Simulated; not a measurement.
# K3Ag3As2, PBE: a self-consistent calculation at fixed positions

Program: an electronic-structure code (development build), plane waves with its own PAW datasets. The cell matches entry 7209371 of the Crystallography Open Database, at 1.019 times its volume per atom.

## Input

Lengths are in Å, energies in eV and positions fractional. Keys for the starting density, mixing and convergence are left out.

```yaml
crystal:
  lattice:
    - [3.01367, 5.219827, 0.0]
    - [-3.01367, 5.219827, 0.0]
    - [-3.01367, 1.739939, 7.161033]
  atoms:
    - { symbol: K, position: [0.5, 0.0, 0.5] }
    - { symbol: Ag, position: [0.5, 0.5, 0.0] }
    - { symbol: Ag, position: [0.0, 0.5, 0.0] }
    - { symbol: Ag, position: [0.5, 0.0, 0.0] }
    - { symbol: K, position: [0.0926, 0.8148, 0.2778] }
    - { symbol: K, position: [0.9074, 0.1852, 0.7222] }
    - { symbol: As, position: [0.7544, 0.4912, 0.2632] }
    - { symbol: As, position: [0.2456, 0.5088, 0.7368] }
kpoints:
  mp_grid: { grid: [4, 4, 3], shift: [0.0, 0.0, 0.0] }
magnetization:
  spin_polarized: false
scf:
  occupations: { method: fermi_dirac }
  lower_state_search: "off"
hamiltonian:
  pseudopotentials: { kind: paw }
  xc: pbe
basis:
  ecutwfc: 420
```

## Result

- Free energy: -37100.2516 eV per cell, -4637.5315 eV per atom (its zero depends on the PAW datasets)
- Energy extrapolated to zero smearing: -37100.2512 eV per cell
- Valence electrons: 114
- k-points at the start of the run: 17
- Spin: not polarised

Electrons near each atom are the smooth valence density's integral over a sphere (radii in Å: K 1.40, Ag 1.40, As 1.40). The spheres may overlap, only waves up to 11 Å⁻¹ are summed, and the values aren't ionic charges.

| Atom | Electrons |
|---|---|
| K 1 | 7.81 |
| Ag 2 | 18.10 |
| Ag 3 | 18.10 |
| Ag 4 | 18.10 |
| K 5 | 7.84 |
| K 6 | 7.84 |
| As 7 | 14.09 |
| As 8 | 14.09 |

Long-wave Fourier components of the smooth valence density, as its integral over the cell times exp(-iG·r), in electrons:

| h k l | d, Å | Re | Im |
|---|---|---|---|
| 0 0 1 | 7.161 | 39.8 | 0.00 |
| 0 1 1 | 5.072 | -10.8 | 0.00 |
| 1 0 0 | 5.072 | -10.8 | 0.00 |
| 1 1 0 | 5.072 | -10.8 | 0.00 |
| 1 0 -1 | 4.695 | -29.1 | 0.00 |
| 1 1 1 | 4.695 | -29.1 | 0.00 |
| 0 1 0 | 4.695 | -29.1 | 0.00 |
| 0 1 2 | 3.743 | 6.10 | 0.00 |
| 1 0 1 | 3.743 | 6.10 | 0.00 |
| 1 1 -1 | 3.743 | 6.10 | 0.00 |
| 0 0 2 | 3.580 | 14.9 | 0.00 |
| 0 1 -1 | 3.317 | -26.6 | 0.00 |
| 1 0 -2 | 3.317 | -26.6 | 0.00 |
| 1 1 2 | 3.317 | -26.6 | 0.00 |

This state isn't known to be the ground state.
